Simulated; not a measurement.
# Th2, a composed functional: a self-consistent calculation at fixed positions

Program: an electronic-structure code (development build), plane waves with its own PAW datasets. The cell is a known structure type with other elements put in, then strained and with its atoms displaced. It was generated, and needn't be a real material.

## Input

Lengths are in Å, energies in eV and positions fractional. Keys for the starting density, mixing and convergence are left out.

```yaml
crystal:
  lattice:
    - [3.8188, -0.002067, -0.024816]
    - [-1.91119, 3.325523, -0.006639]
    - [-0.039846, -0.035314, 6.12076]
  atoms:
    - { symbol: Th, position: [0.30664, 0.643131, 0.274031] }
    - { symbol: Th, position: [0.674063, 0.338235, 0.759141] }
kpoints:
  mp_grid: { grid: [5, 5, 3], shift: [0.5, 0.5, 0.0] }
magnetization:
  spin_polarized: false
scf:
  occupations: { method: fermi_dirac, width: 0.0697 }
  lower_state_search: "off"
hamiltonian:
  pseudopotentials: { kind: paw }
  xc: { exchange: { rpw86: 0.11, slater: 0.89 }, correlation: pbe }
basis:
  ecutwfc: 420
```

## Result

- Free energy: -25655.5913 eV per cell, -12827.7956 eV per atom (its zero depends on the PAW datasets)
- Energy extrapolated to zero smearing: -25655.5600 eV per cell
- Valence electrons: 24
- k-points at the start of the run: 38
- Spin: not polarised

Electrons near each atom are the smooth valence density's integral over a sphere (radii in Å: Th 1.40). The spheres may overlap, only waves up to 11 Å⁻¹ are summed, and the values aren't ionic charges.

| Atom | Electrons |
|---|---|
| Th 1 | 8.45 |
| Th 2 | 8.45 |

Long-wave Fourier components of the smooth valence density, as its integral over the cell times exp(-iG·r), in electrons:

| h k l | d, Å | Re | Im |
|---|---|---|---|
| 0 0 1 | 6.120 | -0.84 | 0.09 |
| 0 1 0 | 3.324 | -5.19 | -0.30 |
| 1 -1 0 | 3.313 | -4.65 | -0.01 |
| 1 0 0 | 3.310 | -3.62 | -0.22 |
| 0 0 2 | 3.060 | -7.48 | 1.58 |
| 0 1 -1 | 2.935 | -5.45 | -0.90 |
| 1 0 -1 | 2.932 | 6.46 | 1.07 |
| 1 -1 -1 | 2.920 | -5.76 | -0.61 |
| 0 1 1 | 2.907 | 5.80 | -0.27 |
| 1 -1 1 | 2.907 | 6.06 | -0.62 |
| 1 0 1 | 2.891 | -6.06 | 0.26 |
| 1 0 -2 | 2.266 | 1.17 | 0.32 |
| 0 1 -2 | 2.264 | 2.27 | 0.62 |
| 1 -1 -2 | 2.254 | 2.09 | 0.45 |

This state isn't known to be the ground state.
